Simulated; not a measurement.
# Te4In4Br4, r2SCAN: a self-consistent calculation at fixed positions

Program: an electronic-structure code (development build), plane waves with its own PAW datasets. The cell is strained, with displaced atoms. It was generated, and needn't be a real material.

## Input

Lengths are in Å, energies in eV and positions fractional. Keys for the starting density, mixing and convergence are left out.

```yaml
crystal:
  lattice:
    - [7.615885, -0.031315, 0.218908]
    - [-0.032282, 7.371201, 0.159767]
    - [3.829628, 0.141044, 7.33231]
  atoms:
    - { symbol: Te, position: [0.779656, 0.125896, 0.443176] }
    - { symbol: Te, position: [0.721835, 0.628094, 0.05495] }
    - { symbol: Te, position: [0.217952, 0.872556, 0.561571] }
    - { symbol: Te, position: [0.288086, 0.369581, 0.934842] }
    - { symbol: In, position: [0.86014, 0.302953, 0.124099] }
    - { symbol: In, position: [0.641926, 0.799809, 0.382232] }
    - { symbol: In, position: [0.13619, 0.70329, 0.878935] }
    - { symbol: In, position: [0.359118, 0.200635, 0.622009] }
    - { symbol: Br, position: [0.778085, 0.095006, 0.911696] }
    - { symbol: Br, position: [0.738763, 0.59704, 0.576895] }
    - { symbol: Br, position: [0.237682, 0.895263, 0.07957] }
    - { symbol: Br, position: [0.266473, 0.395173, 0.423387] }
kpoints:
  mp_grid: { grid: [3, 3, 3], shift: [0.0, 0.5, 0.0] }
magnetization:
  spin_polarized: false
scf:
  occupations: { method: fermi_dirac, width: 0.0444 }
  lower_state_search: "off"
hamiltonian:
  pseudopotentials: { kind: paw }
  xc: r2scan
basis:
  ecutwfc: 500
```

## Result

- Free energy: -61606.1704 eV per cell, -5133.8475 eV per atom (its zero depends on the PAW datasets)
- Energy extrapolated to zero smearing: -61606.1704 eV per cell
- Valence electrons: 144
- k-points at the start of the run: 14
- Spin: not polarised

Electrons near each atom are the smooth valence density's integral over a sphere (radii in Å: Te 1.40, In 1.40, Br 1.40). The spheres may overlap, only waves up to 11 Å⁻¹ are summed, and the values aren't ionic charges.

| Atom | Electrons |
|---|---|
| Te 1 | 14.15 |
| Te 2 | 14.12 |
| Te 3 | 14.16 |
| Te 4 | 14.12 |
| In 5 | 11.43 |
| In 6 | 11.42 |
| In 7 | 11.47 |
| In 8 | 11.47 |
| Br 9 | 6.07 |
| Br 10 | 6.10 |
| Br 11 | 6.08 |
| Br 12 | 6.11 |

Long-wave Fourier components of the smooth valence density, as the integral over the cell of the density times exp(-iG·r), in electrons:

| h k l | d, Å | Re | Im |
|---|---|---|---|
| 0 1 0 | 7.366 | 0.37 | 0.13 |
| 0 0 1 | 7.214 | -0.57 | 1.62 |
| 1 0 1 | 6.825 | 45.6 | -0.18 |
| 1 0 0 | 6.647 | 0.45 | 0.35 |
| 0 1 1 | 5.270 | -28.0 | 0.97 |
| 0 1 -1 | 5.045 | -28.0 | 0.34 |
| 1 1 1 | 5.037 | -20.7 | -0.13 |
| 1 -1 0 | 5.005 | 1.39 | -1.37 |
| 1 -1 1 | 4.976 | 20.8 | -0.02 |
| 1 1 0 | 4.867 | 0.24 | 0.45 |
| 1 0 2 | 4.126 | -0.99 | 0.86 |
| 1 0 -1 | 4.009 | -17.8 | 0.02 |
| 2 0 1 | 3.808 | 0.85 | 1.30 |
| 0 2 0 | 3.683 | -25.3 | 0.82 |

This state isn't known to be the ground state.
